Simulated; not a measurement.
# Si2O6La4, PBE: a self-consistent calculation at fixed positions

Program: an electronic-structure code (development build), plane waves with its own PAW datasets. The cell is a known structure type with other elements put in, at an estimated volume. It was generated, and needn't be a real material.

## Input

Lengths are in Å, energies in eV and positions fractional. Keys for the starting density, mixing and convergence are left out.

```yaml
crystal:
  lattice:
    - [0.0, 6.57132, 0.0]
    - [5.692597, -3.28566, 0.0]
    - [0.0, 0.0, -5.250506]
  atoms:
    - { symbol: Si, position: [0.166, 0.0, 0.437] }
    - { symbol: Si, position: [0.834, 0.0, 0.937] }
    - { symbol: O, position: [0.416, 0.26, 0.5] }
    - { symbol: O, position: [0.584, 0.74, 0.0] }
    - { symbol: O, position: [0.156, 0.74, 0.5] }
    - { symbol: O, position: [0.844, 0.26, 0.0] }
    - { symbol: La, position: [0.505, 0.332, 0.0] }
    - { symbol: La, position: [0.495, 0.668, 0.5] }
    - { symbol: La, position: [0.173, 0.668, 0.0] }
    - { symbol: La, position: [0.827, 0.332, 0.5] }
    - { symbol: O, position: [0.077, 0.0, 0.105] }
    - { symbol: O, position: [0.923, 0.0, 0.605] }
kpoints:
  mp_grid: { grid: [3, 3, 4], shift: [0.0, 0.0, 0.5] }
magnetization:
  spin_polarized: false
scf:
  occupations: { method: gaussian, width: 0.064 }
  lower_state_search: "off"
hamiltonian:
  pseudopotentials: { kind: paw }
  xc: pbe
basis:
  ecutwfc: 420
```

## Result

- Free energy: -29685.0766 eV per cell, -2473.7564 eV per atom (its zero depends on the PAW datasets)
- Energy extrapolated to zero smearing: -29685.0642 eV per cell
- Valence electrons: 88
- k-points at the start of the run: 8
- Spin: not polarised

Electrons near each atom are the smooth valence density's integral over a sphere (radii in Å: Si 1.40, O 0.95, La 1.40). The spheres may overlap, only waves up to 11 Å⁻¹ are summed, and the values aren't ionic charges.

| Atom | Electrons |
|---|---|
| Si 1 | 5.28 |
| Si 2 | 5.28 |
| O 3 | 5.76 |
| O 4 | 5.76 |
| O 5 | 5.76 |
| O 6 | 5.76 |
| La 7 | 8.39 |
| La 8 | 8.39 |
| La 9 | 8.39 |
| La 10 | 8.39 |
| O 11 | 5.76 |
| O 12 | 5.76 |

Long-wave Fourier components of the smooth valence density, as its integral over the cell times exp(-iG·r), in electrons:

| h k l | d, Å | Re | Im |
|---|---|---|---|
| 0 1 0 | 5.693 | -0.98 | 0.00 |
| 1 0 0 | 5.691 | 0.40 | 0.00 |
| 1 -1 0 | 5.691 | 0.40 | 0.00 |
| 1 0 1 | 3.859 | -4.04 | 2.55 |
| 1 0 -1 | 3.859 | 4.04 | 2.55 |
| 1 -1 1 | 3.859 | -4.04 | 2.55 |
| 1 -1 -1 | 3.859 | 4.04 | 2.55 |
| 1 1 0 | 3.286 | 22.3 | 0.00 |
| 1 -2 0 | 3.286 | 22.3 | 0.00 |
| 2 -1 0 | 3.286 | -20.7 | 0.00 |
| 0 2 0 | 2.846 | -14.4 | 0.00 |
| 2 0 0 | 2.846 | 8.15 | 0.00 |
| 2 -2 0 | 2.846 | 8.15 | 0.00 |
| 1 1 1 | 2.786 | -2.96 | -2.78 |

This state isn't known to be the ground state.
